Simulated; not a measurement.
# O4Zr2, r2SCANh: a self-consistent calculation at fixed positions

Program: an electronic-structure code (development build), plane waves with its own PAW datasets. The cell is strained, with displaced atoms. It was generated, and needn't be a real material.

## Input

Lengths are in Å, energies in eV and positions fractional. Keys for the starting density, mixing and convergence are left out.

```yaml
crystal:
  lattice:
    - [3.60694293, -0.05364375, 0.01875575]
    - [-0.05364375, 3.75474423, 0.00978288]
    - [0.02705984, 0.01411424, 5.26058826]
  atoms:
    - { symbol: O, position: [0.99136538, 0.50282262, 0.05521478] }
    - { symbol: O, position: [0.0183847, 0.47326056, 0.52904026] }
    - { symbol: O, position: [0.48301365, 0.99648804, 0.46133965] }
    - { symbol: O, position: [0.52261624, 0.00477536, 0.95796278] }
    - { symbol: Zr, position: [0.9929605, 0.01893744, 0.97849362] }
    - { symbol: Zr, position: [0.48805313, 0.49139989, 0.50541179] }
kpoints:
  mp_grid: { grid: [3, 3, 2], shift: [0, 0, 0] }
magnetization:
  spin_polarized: false
scf:
  occupations: { method: cold, width: 0.0124 }
hamiltonian:
  pseudopotentials: { kind: paw }
  xc: r2scanh
basis:
  ecutwfc: 500
```

## Result

The hybrid ran on the mesh above. Its free energy and density were then corrected to a 5×5×4 mesh, by adding the change that an r2SCAN run showed between the two meshes.

- Free energy: -10666.0653 eV per cell, -1777.6775 eV per atom (its zero depends on the PAW datasets)
- Valence electrons: 48
- k-points at the start of the run: 10
- Spin: not polarised

Electrons near each atom are the smooth valence density's integral over a sphere (radii in Å: O 0.95, Zr 1.40). The spheres may overlap, only waves up to 11 Å⁻¹ are summed, and the values aren't ionic charges.

| Atom | Electrons |
|---|---|
| O 1 | 5.91 |
| O 2 | 6.10 |
| O 3 | 5.94 |
| O 4 | 6.10 |
| Zr 5 | 11.57 |
| Zr 6 | 11.66 |

Long-wave Fourier components of the smooth valence density, as its integral over the cell times exp(-iG·r), in electrons:

| h k l | d, Å | Re | Im |
|---|---|---|---|
| 0 0 1 | 5.260 | -0.37 | 0.71 |
| 0 1 0 | 3.753 | 0.04 | -2.07 |
| 1 0 0 | 3.606 | 0.04 | -0.35 |
| 0 1 1 | 3.063 | 12.4 | 1.66 |
| 0 1 -1 | 3.047 | 11.6 | -1.22 |
| 1 0 1 | 2.989 | 11.4 | 2.35 |
| 1 0 -1 | 2.960 | 11.5 | 2.76 |
| 1 -1 0 | 2.639 | -6.73 | 1.94 |
| 0 0 2 | 2.630 | 24.9 | 0.94 |
| 1 1 0 | 2.563 | -6.77 | 0.08 |
| 1 -1 1 | 2.362 | -0.62 | 1.26 |
| 1 -1 -1 | 2.355 | 0.54 | -1.20 |
| 1 1 1 | 2.314 | -0.09 | 1.47 |
| 1 1 -1 | 2.294 | 0.46 | -0.88 |

This state isn't known to be the ground state.
